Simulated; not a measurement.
# PtSn2, PBE: a self-consistent calculation at fixed positions

Program: an electronic-structure code (development build), plane waves with its own PAW datasets. The cell is strained, with displaced atoms. It was generated, and needn't be a real material.

## Input

Lengths are in Å, energies in eV and positions fractional. Keys for the starting density, mixing and convergence are left out.

```yaml
crystal:
  lattice:
    - [0.043806, 3.183525, 3.301287]
    - [3.203374, 0.099091, 3.246002]
    - [3.278343, 3.203209, 0.024122]
  atoms:
    - { symbol: Pt, position: [0.019556, 0.9848, 0.033461] }
    - { symbol: Sn, position: [0.261222, 0.211433, 0.279314] }
    - { symbol: Sn, position: [0.750096, 0.752025, 0.781118] }
kpoints:
  mp_grid: { grid: [5, 5, 5], shift: [0.5, 0.0, 0.5] }
magnetization:
  spin_polarized: false
scf:
  occupations: { method: fermi_dirac }
  lower_state_search: "off"
hamiltonian:
  pseudopotentials: { kind: paw }
  xc: pbe
basis:
  ecutwfc: 420
```

## Result

- Free energy: -24572.6044 eV per cell, -8190.8681 eV per atom (its zero depends on the PAW datasets)
- Energy extrapolated to zero smearing: -24572.5772 eV per cell
- Valence electrons: 46
- k-points at the start of the run: 63
- Spin: not polarised

Electrons near each atom are the smooth valence density's integral over a sphere (radii in Å: Pt 1.40, Sn 1.40). The spheres may overlap, only waves up to 11 Å⁻¹ are summed, and the values aren't ionic charges.

| Atom | Electrons |
|---|---|
| Pt 1 | 17.15 |
| Sn 2 | 12.33 |
| Sn 3 | 12.33 |

Long-wave Fourier components of the smooth valence density, as its integral over the cell times exp(-iG·r), in electrons:

| h k l | d, Å | Re | Im |
|---|---|---|---|
| 1 1 1 | 3.768 | 10.8 | -2.87 |
| 0 0 1 | 3.730 | 12.7 | -2.72 |
| 1 0 0 | 3.698 | 12.1 | -1.56 |
| 0 1 0 | 3.614 | 14.9 | 1.48 |
| 1 1 0 | 3.261 | -5.61 | -1.69 |
| 0 1 1 | 3.217 | -5.56 | -0.04 |
| 1 0 1 | 3.142 | -5.80 | 0.08 |
| 1 0 -1 | 2.302 | 20.2 | 2.60 |
| 2 1 1 | 2.291 | 19.5 | -4.58 |
| 1 1 2 | 2.291 | 18.8 | -7.05 |
| 1 2 1 | 2.278 | 19.7 | -1.06 |
| 0 1 -1 | 2.235 | 18.6 | 5.86 |
| 1 -1 0 | 2.207 | 18.8 | -3.36 |
| 2 2 1 | 1.972 | 7.83 | -1.67 |

This state isn't known to be the ground state.
